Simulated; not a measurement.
# As4B4O16Si, BLYP: a self-consistent calculation at fixed positions

Program: an electronic-structure code (development build), plane waves with its own PAW datasets. The cell is a crystal's, with a point defect. It was generated, and needn't be a real material.

## Input

Lengths are in Å, energies in eV and positions fractional. Keys for the starting density, mixing and convergence are left out.

```yaml
crystal:
  lattice:
    - [2.440029, 6.989808, 3.570294]
    - [7.036156, -2.204345, 3.509392]
    - [2.378788, 2.31569, -3.502087]
  atoms:
    - { symbol: As, position: [0.998381, 0.000887, 0.997647] }
    - { symbol: As, position: [0.012401, 0.49524, 0.496267] }
    - { symbol: As, position: [0.502016, 0.24593, 0.761272] }
    - { symbol: As, position: [0.507134, 0.746068, 0.237063] }
    - { symbol: B, position: [0.370981, 0.444596, 0.31227] }
    - { symbol: B, position: [0.373161, 0.932845, 0.804306] }
    - { symbol: B, position: [0.874652, 0.183351, 0.5884] }
    - { symbol: B, position: [0.881309, 0.678218, 0.067543] }
    - { symbol: O, position: [0.196532, 0.056038, 0.983831] }
    - { symbol: O, position: [0.200577, 0.548559, 0.457043] }
    - { symbol: O, position: [0.690597, 0.304849, 0.729712] }
    - { symbol: O, position: [0.689772, 0.800034, 0.232182] }
    - { symbol: O, position: [0.355229, 0.377466, 0.018397] }
    - { symbol: O, position: [0.345237, 0.8912, 0.519388] }
    - { symbol: O, position: [0.860203, 0.134469, 0.25519] }
    - { symbol: O, position: [0.848584, 0.630918, 0.783826] }
    - { symbol: O, position: [0.426969, 0.269084, 0.428937] }
    - { symbol: O, position: [0.44143, 0.768375, 0.920658] }
    - { symbol: O, position: [0.932493, 0.019528, 0.674598] }
    - { symbol: O, position: [0.946215, 0.509467, 0.188332] }
    - { symbol: O, position: [0.006221, 0.291789, 0.591323] }
    - { symbol: O, position: [0.021278, 0.797676, 0.094971] }
    - { symbol: O, position: [0.504687, 0.050953, 0.862588] }
    - { symbol: O, position: [0.510995, 0.544752, 0.336796] }
    - { symbol: Si, position: [0.279302, 0.114269, 0.384437] }
kpoints:
  mp_grid: { grid: [3, 3, 4], shift: [0.0, 0.0, 0.5] }
magnetization:
  spin_polarized: false
scf:
  occupations: { method: fermi_dirac }
  lower_state_search: "off"
hamiltonian:
  pseudopotentials: { kind: paw }
  xc: blyp
basis:
  ecutwfc: 420
```

## Result

- Free energy: -29832.9004 eV per cell, -1193.3160 eV per atom (its zero depends on the PAW datasets)
- Energy extrapolated to zero smearing: -29832.7720 eV per cell
- Valence electrons: 172
- k-points at the start of the run: 18
- Spin: not polarised

Electrons near each atom are the smooth valence density's integral over a sphere (radii in Å: As 1.40, B 1.15, O 0.95, Si 1.40). The spheres may overlap, only waves up to 11 Å⁻¹ are summed, and the values aren't ionic charges.

| Atom | Electrons |
|---|---|
| As 1 | 16.28 |
| As 2 | 16.22 |
| As 3 | 16.43 |
| As 4 | 16.25 |
| B 5 | 4.18 |
| B 6 | 3.99 |
| B 7 | 4.07 |
| B 8 | 3.65 |
| O 9 | 5.80 |
| O 10 | 5.93 |
| O 11 | 5.82 |
| O 12 | 5.84 |
| O 13 | 5.89 |
| O 14 | 5.88 |
| O 15 | 5.83 |
| O 16 | 5.76 |
| O 17 | 5.84 |
| O 18 | 5.85 |
| O 19 | 5.88 |
| O 20 | 5.85 |
| O 21 | 5.86 |
| O 22 | 5.77 |
| O 23 | 5.84 |
| O 24 | 5.82 |
| Si 25 | 3.30 |

Long-wave Fourier components of the smooth valence density, as the integral over the cell of the density times exp(-iG·r), in electrons:

| h k l | d, Å | Re | Im |
|---|---|---|---|
| 0 1 0 | 7.958 | 2.26 | -3.67 |
| 1 0 0 | 7.779 | -0.67 | -4.37 |
| 1 1 0 | 6.312 | -2.39 | -2.11 |
| 1 -1 0 | 5.030 | 2.23 | -0.41 |
| 0 0 1 | 4.673 | 1.53 | -2.78 |
| 1 0 1 | 4.534 | -4.61 | 2.36 |
| 0 1 -1 | 4.162 | -0.16 | -0.03 |
| 1 1 1 | 4.048 | 0.72 | 2.43 |
| 0 2 0 | 3.979 | 0.49 | -2.38 |
| 1 2 0 | 3.915 | 55.6 | -22.9 |
| 0 1 1 | 3.910 | 55.2 | 24.0 |
| 2 0 0 | 3.889 | 55.8 | 21.9 |
| 2 1 0 | 3.850 | 2.22 | 3.18 |
| 1 -1 1 | 3.840 | 53.4 | -26.3 |

This state isn't known to be the ground state.
